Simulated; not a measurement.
# BaP2Cd2, PBE: a self-consistent calculation at fixed positions

Program: an electronic-structure code (development build), plane waves with its own PAW datasets. The cell is a known structure type with other elements put in, then strained and with its atoms displaced. It was generated, and needn't be a real material.

## Input

Lengths are in Å, energies in eV and positions fractional. Keys for the starting density, mixing and convergence are left out.

```yaml
crystal:
  lattice:
    - [-0.138845, 4.180375, -0.051154]
    - [4.310788, -0.138845, -0.119044]
    - [2.278545, 2.103515, -7.1753]
  atoms:
    - { symbol: Ba, position: [0.988605, 0.019337, 0.994952] }
    - { symbol: P, position: [0.388328, 0.380132, 0.287248] }
    - { symbol: P, position: [0.655163, 0.659184, 0.691996] }
    - { symbol: Cd, position: [0.723216, 0.23076, 0.503912] }
    - { symbol: Cd, position: [0.230437, 0.752592, 0.494168] }
kpoints:
  mp_grid: { grid: [5, 5, 3], shift: [0.0, 0.0, 0.5] }
magnetization:
  spin_polarized: false
scf:
  occupations: { method: fermi_dirac }
  lower_state_search: "off"
hamiltonian:
  pseudopotentials: { kind: paw }
  xc: pbe
basis:
  ecutwfc: 420
```

## Result

- Free energy: -23971.5670 eV per cell, -4794.3134 eV per atom (its zero depends on the PAW datasets)
- Energy extrapolated to zero smearing: -23971.5638 eV per cell
- Valence electrons: 60
- k-points at the start of the run: 38
- Spin: not polarised

Electrons near each atom are the smooth valence density's integral over a sphere (radii in Å: Ba 1.40, P 1.39, Cd 1.40). The spheres may overlap, only waves up to 11 Å⁻¹ are summed, and the values aren't ionic charges.

| Atom | Electrons |
|---|---|
| Ba 1 | 7.30 |
| P 2 | 4.56 |
| P 3 | 4.66 |
| Cd 4 | 19.00 |
| Cd 5 | 18.98 |

Long-wave Fourier components of the smooth valence density, as its integral over the cell times exp(-iG·r), in electrons:

| h k l | d, Å | Re | Im |
|---|---|---|---|
| 0 0 1 | 7.080 | -31.4 | -0.16 |
| 0 1 1 | 4.179 | 0.71 | -0.35 |
| 0 1 0 | 4.051 | 3.42 | -0.03 |
| 1 0 1 | 4.032 | 1.80 | 0.74 |
| 1 0 0 | 3.974 | 0.42 | 0.82 |
| 0 0 2 | 3.540 | 29.8 | 0.09 |
| 0 1 2 | 3.271 | 8.34 | -0.19 |
| 1 0 2 | 3.168 | 8.73 | 0.65 |
| 1 -1 0 | 3.099 | -19.8 | -1.93 |
| 0 1 -1 | 3.093 | 4.30 | -1.34 |
| 1 0 -1 | 3.086 | 8.40 | -0.34 |
| 1 1 1 | 2.900 | -19.3 | -6.04 |
| 1 -1 -1 | 2.860 | 28.3 | 2.82 |
| 1 -1 1 | 2.817 | 27.5 | 3.18 |

This state isn't known to be the ground state.
